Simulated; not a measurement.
# Si2Ag2Sr, a composed functional: a self-consistent calculation at fixed positions

Program: an electronic-structure code (development build), plane waves with its own PAW datasets. The cell is strained, with displaced atoms. It was generated, and needn't be a real material.

## Input

Lengths are in Å, energies in eV and positions fractional. Keys for the starting density, mixing and convergence are left out.

```yaml
crystal:
  lattice:
    - [-0.015197, 4.326671, 0.009984]
    - [4.350787, -0.015197, -0.018152]
    - [2.189511, 2.143792, -5.172545]
  atoms:
    - { symbol: Si, position: [0.379914, 0.306444, 0.214962] }
    - { symbol: Si, position: [0.613545, 0.58069, 0.799788] }
    - { symbol: Ag, position: [0.749726, 0.218607, 0.513046] }
    - { symbol: Ag, position: [0.223298, 0.772798, 0.493935] }
    - { symbol: Sr, position: [0.006507, 0.926832, 0.001836] }
kpoints:
  mp_grid: { grid: [5, 5, 4], shift: [0.0, 0.0, 0.5] }
magnetization:
  spin_polarized: false
scf:
  occupations: { method: fermi_dirac }
  lower_state_search: "off"
hamiltonian:
  pseudopotentials: { kind: paw }
  xc: { exchange: { slater: 0.67, b88: 0.33 }, correlation: pbe }
basis:
  ecutwfc: 420
```

## Result

- Free energy: -19616.7666 eV per cell, -3923.3533 eV per atom (its zero depends on the PAW datasets)
- Energy extrapolated to zero smearing: -19616.7414 eV per cell
- Valence electrons: 56
- k-points at the start of the run: 50
- Spin: not polarised

Electrons near each atom are the smooth valence density's integral over a sphere (radii in Å: Si 1.40, Ag 1.40, Sr 1.40). The spheres may overlap, only waves up to 11 Å⁻¹ are summed, and the values aren't ionic charges.

| Atom | Electrons |
|---|---|
| Si 1 | 3.67 |
| Si 2 | 3.50 |
| Ag 3 | 18.18 |
| Ag 4 | 18.29 |
| Sr 5 | 8.12 |

Long-wave Fourier components of the smooth valence density, as its integral over the cell times exp(-iG·r), in electrons:

| h k l | d, Å | Re | Im |
|---|---|---|---|
| 0 0 1 | 5.168 | -23.8 | 0.56 |
| 0 1 1 | 4.022 | -1.13 | 1.60 |
| 0 1 0 | 3.998 | 8.18 | 1.98 |
| 1 0 0 | 3.998 | 5.69 | -0.09 |
| 1 0 1 | 3.985 | -1.40 | -0.52 |
| 1 -1 0 | 3.079 | -18.5 | -4.48 |
| 1 1 1 | 3.057 | -19.1 | 0.29 |
| 0 1 2 | 2.712 | 4.97 | 1.73 |
| 1 0 -1 | 2.701 | 4.08 | -0.14 |
| 0 1 -1 | 2.690 | -1.07 | 1.87 |
| 1 0 2 | 2.689 | 8.98 | -0.08 |
| 1 -1 -1 | 2.656 | 26.3 | -0.20 |
| 1 1 2 | 2.634 | 26.8 | 3.21 |
| 1 -1 1 | 2.634 | 25.1 | -1.17 |

This state isn't known to be the ground state.
